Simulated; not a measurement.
# Bi2Sc2O8, r2SCAN: a self-consistent calculation at fixed positions

Program: an electronic-structure code (development build), plane waves with its own PAW datasets. The cell is a known structure type with other elements put in, at an estimated volume. It was generated, and needn't be a real material.

## Input

Lengths are in Å, energies in eV and positions fractional. Keys for the starting density, mixing and convergence are left out.

```yaml
crystal:
  lattice:
    - [4.009361, 0.0, 0.0]
    - [2.004681, -7.693953, 0.0]
    - [0.0, 0.0, -5.756597]
  atoms:
    - { symbol: Bi, position: [0.3183, 0.3634, 0.75] }
    - { symbol: Bi, position: [0.6817, 0.6366, 0.25] }
    - { symbol: Sc, position: [0.0819, 0.8362, 0.75] }
    - { symbol: Sc, position: [0.9181, 0.1638, 0.25] }
    - { symbol: O, position: [0.0, 0.0, 0.0] }
    - { symbol: O, position: [0.0, 0.0, 0.5] }
    - { symbol: O, position: [0.6105, 0.779, 0.75] }
    - { symbol: O, position: [0.3895, 0.221, 0.25] }
    - { symbol: O, position: [0.1763, 0.6474, 0.513] }
    - { symbol: O, position: [0.8237, 0.3526, 0.013] }
    - { symbol: O, position: [0.8237, 0.3526, 0.487] }
    - { symbol: O, position: [0.1763, 0.6474, 0.987] }
kpoints:
  mp_grid: { grid: [5, 3, 3], shift: [0.0, 0.5, 0.5] }
magnetization:
  spin_polarized: false
scf:
  occupations: { method: fermi_dirac }
  lower_state_search: "off"
hamiltonian:
  pseudopotentials: { kind: paw }
  xc: r2scan
basis:
  ecutwfc: 500
```

## Result

- Free energy: -33648.1674 eV per cell, -2804.0140 eV per atom (its zero depends on the PAW datasets)
- Energy extrapolated to zero smearing: -33647.9403 eV per cell
- Valence electrons: 100
- k-points at the start of the run: 16
- Spin: not polarised

Electrons near each atom are the smooth valence density's integral over a sphere (radii in Å: Bi 1.40, Sc 1.40, O 0.95). The spheres may overlap, only waves up to 11 Å⁻¹ are summed, and the values aren't ionic charges.

| Atom | Electrons |
|---|---|
| Bi 1 | 12.34 |
| Bi 2 | 12.34 |
| Sc 3 | 10.80 |
| Sc 4 | 10.80 |
| O 5 | 5.64 |
| O 6 | 5.64 |
| O 7 | 5.53 |
| O 8 | 5.53 |
| O 9 | 5.57 |
| O 10 | 5.57 |
| O 11 | 5.57 |
| O 12 | 5.57 |

Long-wave Fourier components of the smooth valence density, as its integral over the cell times exp(-iG·r), in electrons:

| h k l | d, Å | Re | Im |
|---|---|---|---|
| 0 1 0 | 7.694 | -7.23 | 0.00 |
| 0 1 1 | 4.609 | -9.95 | 0.00 |
| 0 1 -1 | 4.609 | 9.95 | 0.00 |
| 1 1 0 | 3.880 | 16.7 | 0.00 |
| 1 0 0 | 3.880 | 16.7 | 0.00 |
| 0 2 0 | 3.847 | -14.7 | 0.00 |
| 1 1 1 | 3.217 | -17.1 | 0.00 |
| 1 1 -1 | 3.217 | 17.1 | 0.00 |
| 1 0 1 | 3.217 | 17.1 | 0.00 |
| 1 0 -1 | 3.217 | -17.1 | 0.00 |
| 0 2 1 | 3.199 | -30.1 | 0.00 |
| 0 2 -1 | 3.199 | 30.1 | 0.00 |
| 1 2 0 | 3.159 | 11.6 | 0.00 |
| 1 -1 0 | 3.159 | 11.6 | 0.00 |

This state isn't known to be the ground state.
